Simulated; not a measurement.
# Tl2MnSnP4, a composed functional: a self-consistent calculation at fixed positions

Program: an electronic-structure code (development build), plane waves with its own PAW datasets. The cell is a known structure type with other elements put in, at an estimated volume. It was generated, and needn't be a real material.

## Input

Lengths are in Å, energies in eV and positions fractional. Keys for the starting density, mixing and convergence are left out.

```yaml
crystal:
  lattice:
    - [-3.762808, 3.762808, 3.165011]
    - [3.762808, -3.762808, 3.165011]
    - [3.762808, 3.762808, -3.165011]
  atoms:
    - { symbol: Tl, position: [0.5, 0.0, 0.5] }
    - { symbol: Tl, position: [0.0, 0.5, 0.5] }
    - { symbol: Mn, position: [0.5, 0.5, 0.0] }
    - { symbol: Sn, position: [0.0, 0.0, 0.0] }
    - { symbol: P, position: [0.4262, 0.4262, 0.3588] }
    - { symbol: P, position: [0.5738, 0.9326, 0.0] }
    - { symbol: P, position: [0.0674, 0.0674, 0.6412] }
    - { symbol: P, position: [0.9326, 0.5738, 0.0] }
kpoints:
  mp_grid: { grid: [4, 4, 4], shift: [0.5, 0.5, 0.5] }
magnetization:
  spin_polarized: false
scf:
  occupations: { method: fermi_dirac, width: 0.0825 }
  lower_state_search: "off"
hamiltonian:
  pseudopotentials: { kind: paw }
  xc: { exchange: r2scan, correlation: pbe }
basis:
  ecutwfc: 500
```

## Result

- Free energy: -35888.0004 eV per cell, -4486.0001 eV per atom (its zero depends on the PAW datasets)
- Energy extrapolated to zero smearing: -35887.9434 eV per cell
- Valence electrons: 75
- k-points at the start of the run: 11
- Spin: not polarised

Electrons near each atom are the smooth valence density's integral over a sphere (radii in Å: Tl 1.40, Mn 1.40, Sn 1.40, P 1.39). The spheres may overlap, only waves up to 11 Å⁻¹ are summed, and the values aren't ionic charges.

| Atom | Electrons |
|---|---|
| Tl 1 | 11.19 |
| Tl 2 | 11.19 |
| Mn 3 | 14.22 |
| Sn 4 | 12.44 |
| P 5 | 4.37 |
| P 6 | 4.37 |
| P 7 | 4.37 |
| P 8 | 4.37 |

Long-wave Fourier components of the smooth valence density, as its integral over the cell times exp(-iG·r), in electrons:

| h k l | d, Å | Re | Im |
|---|---|---|---|
| 1 -1 0 | 5.321 | 6.49 | 0.00 |
| 0 0 1 | 5.321 | 6.49 | 0.00 |
| 0 1 0 | 4.844 | -1.72 | 0.00 |
| 0 1 -1 | 4.844 | -1.72 | 0.00 |
| 1 0 0 | 4.844 | -1.72 | 0.00 |
| 1 0 -1 | 4.844 | -1.72 | 0.00 |
| 1 -1 -1 | 3.763 | 31.6 | 0.00 |
| 1 -1 1 | 3.763 | 31.6 | 0.00 |
| 1 1 -1 | 3.165 | 25.8 | 0.00 |
| 0 1 1 | 2.972 | -2.24 | 4.89 |
| 0 1 -2 | 2.972 | -2.24 | 4.89 |
| 1 0 1 | 2.972 | -2.24 | 4.89 |
| 1 0 -2 | 2.972 | -2.24 | 4.89 |
| 1 -2 0 | 2.972 | -2.24 | 4.89 |

This state isn't known to be the ground state.
